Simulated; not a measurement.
# Ge2Ru2Er, r2SCAN: a self-consistent calculation at fixed positions

Program: an electronic-structure code (development build), plane waves with its own PAW datasets. The cell is a known structure type with other elements put in, at an estimated volume. It was generated, and needn't be a real material.

## Input

Lengths are in Å, energies in eV and positions fractional. Keys for the starting density, mixing and convergence are left out.

```yaml
crystal:
  lattice:
    - [0.0, 4.111166, 0.0]
    - [4.111166, 0.0, 0.0]
    - [2.055583, 2.055583, -5.010293]
  atoms:
    - { symbol: Ge, position: [0.378, 0.378, 0.244] }
    - { symbol: Ge, position: [0.622, 0.622, 0.756] }
    - { symbol: Ru, position: [0.75, 0.25, 0.5] }
    - { symbol: Ru, position: [0.25, 0.75, 0.5] }
    - { symbol: Er, position: [0.0, 0.0, 0.0] }
kpoints:
  mp_grid: { grid: [5, 5, 4], shift: [0.5, 0.5, 0.0] }
magnetization:
  spin_polarized: false
scf:
  occupations: { method: cold, width: 0.0458 }
hamiltonian:
  pseudopotentials: { kind: paw }
  xc: r2scan
basis:
  ecutwfc: 500
```

## Result

- Free energy: -32486.7240 eV per cell, -6497.3448 eV per atom (its zero depends on the PAW datasets)
- Energy extrapolated to zero smearing: -32486.7225 eV per cell
- Valence electrons: 82
- k-points at the start of the run: 51 (the crystal's symmetry wasn't imposed)
- Spin: not polarised

Electrons near each atom are the smooth valence density's integral over a sphere (radii in Å: Ge 1.40, Ru 1.40, Er 1.40). The spheres may overlap, only waves up to 11 Å⁻¹ are summed, and the values aren't ionic charges.

| Atom | Electrons |
|---|---|
| Ge 1 | 13.60 |
| Ge 2 | 13.60 |
| Ru 3 | 15.44 |
| Ru 4 | 15.44 |
| Er 5 | 20.00 |

Long-wave Fourier components of the smooth valence density, as its integral over the cell times exp(-iG·r), in electrons:

| h k l | d, Å | Re | Im |
|---|---|---|---|
| 0 0 1 | 5.010 | -7.22 | 0.00 |
| 0 1 0 | 3.804 | 0.86 | 0.00 |
| 0 1 1 | 3.804 | 0.86 | 0.00 |
| 1 0 0 | 3.804 | 0.86 | 0.00 |
| 1 0 1 | 3.804 | 0.86 | 0.00 |
| 1 1 1 | 2.907 | 14.4 | 0.00 |
| 1 -1 0 | 2.907 | 14.5 | 0.00 |
| 0 1 2 | 2.592 | 24.9 | 0.00 |
| 0 1 -1 | 2.592 | 24.9 | 0.00 |
| 1 0 2 | 2.592 | 24.9 | 0.00 |
| 1 0 -1 | 2.592 | 24.9 | 0.00 |
| 1 1 0 | 2.514 | 29.5 | 0.00 |
| 1 1 2 | 2.514 | 29.5 | 0.00 |
| 1 -1 1 | 2.514 | 29.5 | 0.00 |

This state isn't known to be the ground state.
